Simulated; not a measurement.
# F6NaGdRb2, PBE +U: a self-consistent calculation at fixed positions

Program: an electronic-structure code (development build), plane waves with its own PAW datasets. The cell is a known structure type with other elements put in, at an estimated volume. It was generated, and needn't be a real material.

## Input

Lengths are in Å, energies in eV and positions fractional. Keys for the starting density, mixing and convergence are left out.

```yaml
crystal:
  lattice:
    - [0.0, 4.4214383, 4.4214383]
    - [4.4214383, 0.0, 4.4214383]
    - [4.4214383, 4.4214383, 0.0]
  atoms:
    - { symbol: F, position: [0.756, 0.244, 0.244] }
    - { symbol: F, position: [0.244, 0.756, 0.244] }
    - { symbol: F, position: [0.244, 0.756, 0.756] }
    - { symbol: F, position: [0.756, 0.244, 0.756] }
    - { symbol: F, position: [0.244, 0.244, 0.756] }
    - { symbol: F, position: [0.756, 0.756, 0.244] }
    - { symbol: Na, position: [0.5, 0.5, 0.5] }
    - { symbol: Gd, position: [0.0, 0.0, 0.0] }
    - { symbol: Rb, position: [0.25, 0.25, 0.25] }
    - { symbol: Rb, position: [0.75, 0.75, 0.75] }
kpoints:
  mp_grid: { grid: [4, 4, 4], shift: [0.0, 0.0, 0.0] }
magnetization:
  spin_polarized: true
scf:
  occupations: { method: fermi_dirac }
hamiltonian:
  pseudopotentials: { kind: paw }
  xc: pbe
  hubbard:
    projectors: all-electron-ortho-atomic
    sites: [{ species: Gd, l: f, u_eff: 2.13 }]
basis:
  ecutwfc: 420
```

## Result

- Free energy: -22219.2969 eV per cell, -2221.9297 eV per atom (its zero depends on the PAW datasets)
- Energy extrapolated to zero smearing: -22219.2969 eV per cell
- Valence electrons: 87
- k-points at the start of the run: 8
- Spin: collinear
- Total spin moment of the cell: about 7.0 μB

Electrons near each atom are the smooth valence density's integral over a sphere (radii in Å: F 0.96, Na 1.40, Gd 1.40, Rb 1.40). The spheres may overlap, only waves up to 11 Å⁻¹ are summed, and the values aren't ionic charges. The spin moments are the program's own, from other spheres that don't overlap.

| Atom | Electrons | Spin moment, μB |
|---|---|---|
| F 1 | 6.73 | 0.00 |
| F 2 | 6.73 | 0.00 |
| F 3 | 6.73 | 0.00 |
| F 4 | 6.73 | 0.00 |
| F 5 | 6.73 | 0.00 |
| F 6 | 6.73 | 0.00 |
| Na 7 | 8.49 | 0.00 |
| Gd 8 | 16.06 | 6.76 |
| Rb 9 | 7.45 | 0.00 |
| Rb 10 | 7.45 | 0.00 |

Eigenvalues of the Hubbard occupation matrices (spin up; spin down):

- Gd 8 4f: 1.00 1.00 1.00 1.00 1.00 1.00 1.00; 0.00 0.01 0.01 0.01 0.02 0.02 0.02

Long-wave Fourier components of the smooth valence density, as the integral over the cell of the density times exp(-iG·r), in electrons:

| h k l | d, Å | Re | Im |
|---|---|---|---|
| 0 0 1 | 5.105 | 7.88 | 0.00 |
| 0 1 0 | 5.105 | 7.88 | 0.00 |
| 1 0 0 | 5.105 | 7.88 | 0.00 |
| 1 1 1 | 5.105 | 7.88 | 0.00 |
| 0 1 1 | 4.421 | 21.8 | 0.00 |
| 1 0 1 | 4.421 | 21.8 | 0.00 |
| 1 1 0 | 4.421 | 21.8 | 0.00 |
| 0 1 -1 | 3.126 | 15.1 | 0.00 |
| 1 0 -1 | 3.126 | 15.1 | 0.00 |
| 1 1 2 | 3.126 | 15.1 | 0.00 |
| 1 2 1 | 3.126 | 15.1 | 0.00 |
| 1 -1 0 | 3.126 | 15.1 | 0.00 |
| 2 1 1 | 3.126 | 15.1 | 0.00 |
| 0 1 2 | 2.666 | 2.69 | 0.00 |

This state isn't known to be the ground state.
